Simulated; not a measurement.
# Si2PNi2, a composed functional: a self-consistent calculation at fixed positions

Program: an electronic-structure code (development build), plane waves with its own PAW datasets. The cell is a known structure type with other elements put in, at an estimated volume. It was generated, and needn't be a real material.

## Input

Lengths are in Å, energies in eV and positions fractional. Keys for the starting density, mixing and convergence are left out.

```yaml
crystal:
  lattice:
    - [0.0, 3.833161, 0.0]
    - [3.833161, 0.0, 0.0]
    - [1.91658, 1.91658, -4.784952]
  atoms:
    - { symbol: Si, position: [0.382, 0.382, 0.236] }
    - { symbol: Si, position: [0.618, 0.618, 0.764] }
    - { symbol: P, position: [0.0, 0.0, 0.0] }
    - { symbol: Ni, position: [0.75, 0.25, 0.5] }
    - { symbol: Ni, position: [0.25, 0.75, 0.5] }
kpoints:
  mp_grid: { grid: [5, 5, 4], shift: [0.5, 0.5, 0.0] }
magnetization:
  spin_polarized: false
scf:
  occupations: { method: cold, width: 0.1967 }
  lower_state_search: "off"
hamiltonian:
  pseudopotentials: { kind: paw }
  xc: { exchange: { pbe: 0.47, rpw86: 0.53 }, correlation: pbe }
basis:
  ecutwfc: 420
```

## Result

- Free energy: -13754.6832 eV per cell, -2750.9366 eV per atom (its zero depends on the PAW datasets)
- Energy extrapolated to zero smearing: -13754.6802 eV per cell
- Valence electrons: 49
- k-points at the start of the run: 33
- Spin: not polarised

Electrons near each atom are the smooth valence density's integral over a sphere (radii in Å: Si 1.40, P 1.39, Ni 1.38). The spheres may overlap, only waves up to 11 Å⁻¹ are summed, and the values aren't ionic charges.

| Atom | Electrons |
|---|---|
| Si 1 | 3.70 |
| Si 2 | 3.70 |
| P 3 | 4.11 |
| Ni 4 | 17.99 |
| Ni 5 | 17.99 |

Long-wave Fourier components of the smooth valence density, as its integral over the cell times exp(-iG·r), in electrons:

| h k l | d, Å | Re | Im |
|---|---|---|---|
| 0 0 1 | 4.785 | -28.2 | 0.00 |
| 0 1 0 | 3.558 | -0.04 | 0.00 |
| 0 1 1 | 3.558 | -0.04 | 0.00 |
| 1 0 0 | 3.558 | -0.04 | 0.00 |
| 1 0 1 | 3.558 | -0.04 | 0.00 |
| 1 1 1 | 2.711 | -23.0 | 0.00 |
| 1 -1 0 | 2.711 | -23.0 | 0.00 |
| 0 1 -1 | 2.452 | 1.51 | 0.00 |
| 1 0 -1 | 2.452 | 1.51 | 0.00 |
| 0 1 2 | 2.452 | 1.51 | 0.00 |
| 1 0 2 | 2.452 | 1.51 | 0.00 |
| 0 0 2 | 2.393 | 24.1 | 0.00 |
| 1 1 0 | 2.358 | 24.6 | 0.00 |
| 1 1 2 | 2.358 | 24.6 | 0.00 |

This state isn't known to be the ground state.
